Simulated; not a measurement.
# Ba4Ge2B2N2, PBE: a self-consistent calculation at fixed positions

Program: an electronic-structure code (development build), plane waves with its own PAW datasets. The cell is a known structure type with other elements put in, then strained and with its atoms displaced. It was generated, and needn't be a real material.

## Input

Lengths are in Å, energies in eV and positions fractional. Keys for the starting density, mixing and convergence are left out.

```yaml
crystal:
  lattice:
    - [7.058931, -0.051627, -0.010954]
    - [-0.029983, 4.137653, 0.003705]
    - [-2.946683, 0.02921, 8.739118]
  atoms:
    - { symbol: Ba, position: [0.79799, 0.224597, 0.036685] }
    - { symbol: Ba, position: [0.217519, 0.75654, 0.972176] }
    - { symbol: Ba, position: [0.821164, 0.274862, 0.616498] }
    - { symbol: Ba, position: [0.190733, 0.771358, 0.370606] }
    - { symbol: Ge, position: [0.333731, 0.242994, 0.715307] }
    - { symbol: Ge, position: [0.653005, 0.747604, 0.272693] }
    - { symbol: B, position: [0.445387, 0.251363, 0.241599] }
    - { symbol: B, position: [0.541542, 0.739701, 0.737914] }
    - { symbol: "N", position: [0.195139, 0.222763, 0.181401] }
    - { symbol: "N", position: [0.808405, 0.766715, 0.838937] }
kpoints:
  mp_grid: { grid: [3, 4, 2], shift: [0.0, 0.5, 0.5] }
magnetization:
  spin_polarized: false
scf:
  occupations: { method: fermi_dirac }
  lower_state_search: "off"
hamiltonian:
  pseudopotentials: { kind: paw }
  xc: pbe
basis:
  ecutwfc: 420
```

## Result

- Free energy: -33470.8202 eV per cell, -3347.0820 eV per atom (its zero depends on the PAW datasets)
- Energy extrapolated to zero smearing: -33470.7858 eV per cell
- Valence electrons: 84
- k-points at the start of the run: 12
- Spin: not polarised

Electrons near each atom are the smooth valence density's integral over a sphere (radii in Å: Ba 1.40, Ge 1.40, B 1.15, N 1.02). The spheres may overlap, only waves up to 11 Å⁻¹ are summed, and the values aren't ionic charges.

| Atom | Electrons |
|---|---|
| Ba 1 | 7.43 |
| Ba 2 | 7.41 |
| Ba 3 | 7.36 |
| Ba 4 | 7.42 |
| Ge 5 | 12.77 |
| Ge 6 | 12.80 |
| B 7 | 2.54 |
| B 8 | 2.34 |
| N 9 | 4.78 |
| N 10 | 4.66 |

Long-wave Fourier components of the smooth valence density, as its integral over the cell times exp(-iG·r), in electrons:

| h k l | d, Å | Re | Im |
|---|---|---|---|
| 0 0 1 | 8.735 | 4.33 | -1.44 |
| 1 0 0 | 6.685 | -5.52 | -1.22 |
| 1 0 -1 | 6.390 | -1.70 | 0.00 |
| 1 0 1 | 4.638 | 9.01 | 1.68 |
| 0 0 2 | 4.367 | -19.5 | -2.09 |
| 1 0 -2 | 4.351 | 15.4 | 0.83 |
| 0 1 0 | 4.137 | 2.32 | 0.14 |
| 0 1 1 | 3.742 | 17.2 | 0.56 |
| 0 1 -1 | 3.736 | -14.2 | 2.23 |
| 1 -1 0 | 3.539 | 9.91 | -0.09 |
| 2 0 -1 | 3.522 | 20.8 | 0.58 |
| 1 1 0 | 3.497 | -8.97 | -2.86 |
| 1 -1 -1 | 3.495 | -9.98 | 1.49 |
| 1 1 -1 | 3.451 | 11.7 | 2.57 |

This state isn't known to be the ground state.
